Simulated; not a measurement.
# Ba2TlYO6, a composed functional: a self-consistent calculation at fixed positions

Program: an electronic-structure code (development build), plane waves with its own PAW datasets. The cell is a known structure type with other elements put in, then strained and with its atoms displaced. It was generated, and needn't be a real material.

## Input

Lengths are in Å, energies in eV and positions fractional. Keys for the starting density, mixing and convergence are left out.

```yaml
crystal:
  lattice:
    - [0.027765, 4.243925, 4.248458]
    - [4.373614, -0.094596, 4.370819]
    - [4.217378, 4.210049, 0.061641]
  atoms:
    - { symbol: Ba, position: [0.248856, 0.248914, 0.244777] }
    - { symbol: Ba, position: [0.748263, 0.75121, 0.750645] }
    - { symbol: Tl, position: [0.008934, 0.995496, 0.997188] }
    - { symbol: "Y", position: [0.503331, 0.501373, 0.493293] }
    - { symbol: O, position: [0.755641, 0.238623, 0.254856] }
    - { symbol: O, position: [0.249832, 0.751358, 0.243517] }
    - { symbol: O, position: [0.242387, 0.756827, 0.745666] }
    - { symbol: O, position: [0.752375, 0.237863, 0.763803] }
    - { symbol: O, position: [0.247543, 0.243249, 0.7595] }
    - { symbol: O, position: [0.750061, 0.759098, 0.241085] }
kpoints:
  mp_grid: { grid: [4, 4, 4], shift: [0.0, 0.0, 0.0] }
magnetization:
  spin_polarized: false
scf:
  occupations: { method: tetrahedron }
  lower_state_search: "off"
hamiltonian:
  pseudopotentials: { kind: paw }
  xc: { exchange: r2scan, correlation: pbesol }
basis:
  ecutwfc: 500
```

## Result

- Free energy: -30714.9805 eV per cell, -3071.4980 eV per atom (its zero depends on the PAW datasets)
- Valence electrons: 80
- k-points at the start of the run: 36
- Spin: not polarised

Electrons near each atom are the smooth valence density's integral over a sphere (radii in Å: Ba 1.40, Tl 1.40, Y 1.40, O 0.95). The spheres may overlap, only waves up to 11 Å⁻¹ are summed, and the values aren't ionic charges.

| Atom | Electrons |
|---|---|
| Ba 1 | 7.32 |
| Ba 2 | 7.32 |
| Tl 3 | 11.69 |
| Y 4 | 9.28 |
| O 5 | 5.67 |
| O 6 | 5.69 |
| O 7 | 5.68 |
| O 8 | 5.66 |
| O 9 | 5.68 |
| O 10 | 5.67 |

Long-wave Fourier components of the smooth valence density, as its integral over the cell times exp(-iG·r), in electrons:

| h k l | d, Å | Re | Im |
|---|---|---|---|
| 0 1 0 | 5.083 | 3.67 | 0.37 |
| 1 1 1 | 4.936 | 1.76 | -0.20 |
| 1 0 0 | 4.894 | 2.49 | -0.37 |
| 0 0 1 | 4.842 | 3.14 | -0.17 |
| 0 1 1 | 4.277 | 15.8 | 0.38 |
| 1 1 0 | 4.276 | 15.8 | -0.05 |
| 1 0 1 | 4.273 | 15.8 | -0.02 |
| 1 2 1 | 3.091 | 10.3 | 0.44 |
| 1 -1 0 | 3.068 | 10.2 | 0.00 |
| 0 1 -1 | 3.042 | 10.1 | -0.63 |
| 2 1 1 | 3.002 | 9.74 | -0.08 |
| 1 1 2 | 2.979 | 9.62 | 0.57 |
| 1 0 -1 | 2.961 | 9.46 | -0.88 |
| 0 2 1 | 2.635 | 1.06 | 0.32 |

This state isn't known to be the ground state.
